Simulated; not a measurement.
# Pb4Mg8, r2SCAN: a self-consistent calculation at fixed positions

Program: an electronic-structure code (development build), plane waves with its own PAW datasets. The cell is a known structure type with other elements put in, then strained and with its atoms displaced. It was generated, and needn't be a real material.

## Input

Lengths are in Å, energies in eV and positions fractional. Keys for the starting density, mixing and convergence are left out.

```yaml
crystal:
  lattice:
    - [6.152084, -0.065958, -0.003175]
    - [-0.048967, 4.534554, 0.154349]
    - [-0.004491, 0.294155, 8.989222]
  atoms:
    - { symbol: Pb, position: [0.245848, 0.280375, 0.124416] }
    - { symbol: Pb, position: [0.172951, 0.775916, 0.613348] }
    - { symbol: Pb, position: [0.794314, 0.239807, 0.373229] }
    - { symbol: Pb, position: [0.747695, 0.712065, 0.875222] }
    - { symbol: Mg, position: [0.427879, 0.269781, 0.780795] }
    - { symbol: Mg, position: [0.059387, 0.745157, 0.283853] }
    - { symbol: Mg, position: [0.950329, 0.22952, 0.700235] }
    - { symbol: Mg, position: [0.533608, 0.758831, 0.208187] }
    - { symbol: Mg, position: [0.82762, 0.21673, 0.047014] }
    - { symbol: Mg, position: [0.687827, 0.737988, 0.557589] }
    - { symbol: Mg, position: [0.298937, 0.243759, 0.431849] }
    - { symbol: Mg, position: [0.15908, 0.784118, 0.944842] }
kpoints:
  mp_grid: { grid: [3, 4, 2], shift: [0.0, 0.5, 0.0] }
magnetization:
  spin_polarized: false
scf:
  occupations: { method: fermi_dirac }
  lower_state_search: "off"
hamiltonian:
  pseudopotentials: { kind: paw }
  xc: r2scan
basis:
  ecutwfc: 500
```

## Result

- Free energy: -63093.5069 eV per cell, -5257.7922 eV per atom (its zero depends on the PAW datasets)
- Energy extrapolated to zero smearing: -63093.4486 eV per cell
- Valence electrons: 136
- k-points at the start of the run: 12
- Spin: not polarised

Electrons near each atom are the smooth valence density's integral over a sphere (radii in Å: Pb 1.40, Mg 1.40). The spheres may overlap, only waves up to 11 Å⁻¹ are summed, and the values aren't ionic charges.

| Atom | Electrons |
|---|---|
| Pb 1 | 12.37 |
| Pb 2 | 12.34 |
| Pb 3 | 12.29 |
| Pb 4 | 12.34 |
| Mg 5 | 8.86 |
| Mg 6 | 9.02 |
| Mg 7 | 9.06 |
| Mg 8 | 8.88 |
| Mg 9 | 9.08 |
| Mg 10 | 8.96 |
| Mg 11 | 9.02 |
| Mg 12 | 9.09 |

Long-wave Fourier components of the smooth valence density, as the integral over the cell of the density times exp(-iG·r), in electrons:

| h k l | d, Å | Re | Im |
|---|---|---|---|
| 0 0 1 | 8.974 | -0.63 | -0.99 |
| 1 0 0 | 6.151 | 11.9 | -1.52 |
| 1 0 1 | 5.074 | -3.41 | 1.74 |
| 1 0 -1 | 5.073 | 3.14 | -1.64 |
| 0 1 0 | 4.526 | 1.36 | -0.13 |
| 0 0 2 | 4.487 | -2.79 | -0.87 |
| 0 1 1 | 4.154 | -8.68 | 0.25 |
| 0 1 -1 | 3.937 | 5.24 | 0.57 |
| 1 -1 0 | 3.684 | 6.14 | -1.56 |
| 1 0 2 | 3.625 | -8.24 | 0.80 |
| 1 0 -2 | 3.625 | 15.2 | 3.54 |
| 1 1 0 | 3.609 | 1.39 | -0.56 |
| 1 -1 -1 | 3.474 | -7.58 | -3.76 |
| 1 1 1 | 3.412 | -0.65 | 1.08 |

This state isn't known to be the ground state.
